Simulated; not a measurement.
# Te4Ag2Ga2, a composed functional: a self-consistent calculation at fixed positions

Program: an electronic-structure code (development build), plane waves with its own PAW datasets. The cell is a crystal's, with a point defect. It was generated, and needn't be a real material.

## Input

Lengths are in Å, energies in eV and positions fractional. Keys for the starting density, mixing and convergence are left out.

```yaml
crystal:
  lattice:
    - [-0.067641, 6.378401, -0.123838]
    - [6.465928, -0.067641, -0.026004]
    - [3.223832, 3.272955, -6.080205]
  atoms:
    - { symbol: Te, position: [0.032084, 0.980868, 0.989386] }
    - { symbol: Ag, position: [0.798704, 0.275345, 0.482679] }
    - { symbol: Te, position: [0.362749, 0.398232, 0.757569] }
    - { symbol: Te, position: [0.61303, 0.147798, 0.27412] }
    - { symbol: Te, position: [0.8477, 0.850369, 0.748088] }
    - { symbol: Ag, position: [0.183971, 0.624541, 0.205623] }
    - { symbol: Ga, position: [0.534849, 0.482854, 0.009004] }
    - { symbol: Ga, position: [0.243327, 0.768047, 0.48643] }
kpoints:
  mp_grid: { grid: [3, 3, 3], shift: [0.5, 0.5, 0.0] }
magnetization:
  spin_polarized: false
scf:
  occupations: { method: methfessel_paxton, width: 0.0958 }
  lower_state_search: "off"
hamiltonian:
  pseudopotentials: { kind: paw }
  xc: { exchange: r2scan, correlation: pbe }
basis:
  ecutwfc: 500
```

## Result

- Free energy: -50761.8975 eV per cell, -6345.2372 eV per atom (its zero depends on the PAW datasets)
- Energy extrapolated to zero smearing: -50761.8968 eV per cell
- Valence electrons: 128
- k-points at the start of the run: 14
- Spin: not polarised

Electrons near each atom are the smooth valence density's integral over a sphere (radii in Å: Te 1.40, Ag 1.40, Ga 1.40). The spheres may overlap, only waves up to 11 Å⁻¹ are summed, and the values aren't ionic charges.

| Atom | Electrons |
|---|---|
| Te 1 | 14.08 |
| Ag 2 | 18.05 |
| Te 3 | 14.09 |
| Te 4 | 14.18 |
| Te 5 | 14.22 |
| Ag 6 | 18.10 |
| Ga 7 | 12.16 |
| Ga 8 | 11.85 |

Long-wave Fourier components of the smooth valence density, as the integral over the cell of the density times exp(-iG·r), in electrons:

| h k l | d, Å | Re | Im |
|---|---|---|---|
| 0 0 1 | 6.002 | -0.11 | -5.14 |
| 1 0 1 | 5.723 | -6.47 | -7.33 |
| 0 1 1 | 5.713 | -4.98 | 12.2 |
| 0 1 0 | 5.671 | -6.13 | -0.90 |
| 1 0 0 | 5.540 | 3.00 | -1.52 |
| 1 -1 0 | 4.588 | -6.64 | -0.70 |
| 1 1 1 | 4.491 | 1.33 | -3.47 |
| 1 -1 1 | 3.684 | 42.2 | 42.4 |
| 1 1 2 | 3.655 | 45.0 | -49.2 |
| 1 -1 -1 | 3.607 | 41.2 | -52.0 |
| 1 1 0 | 3.539 | 45.8 | 35.7 |
| 1 0 2 | 3.450 | 0.42 | 4.23 |
| 0 1 2 | 3.416 | 13.4 | 2.08 |
| 0 1 -1 | 3.389 | -0.36 | 5.21 |

This state isn't known to be the ground state.
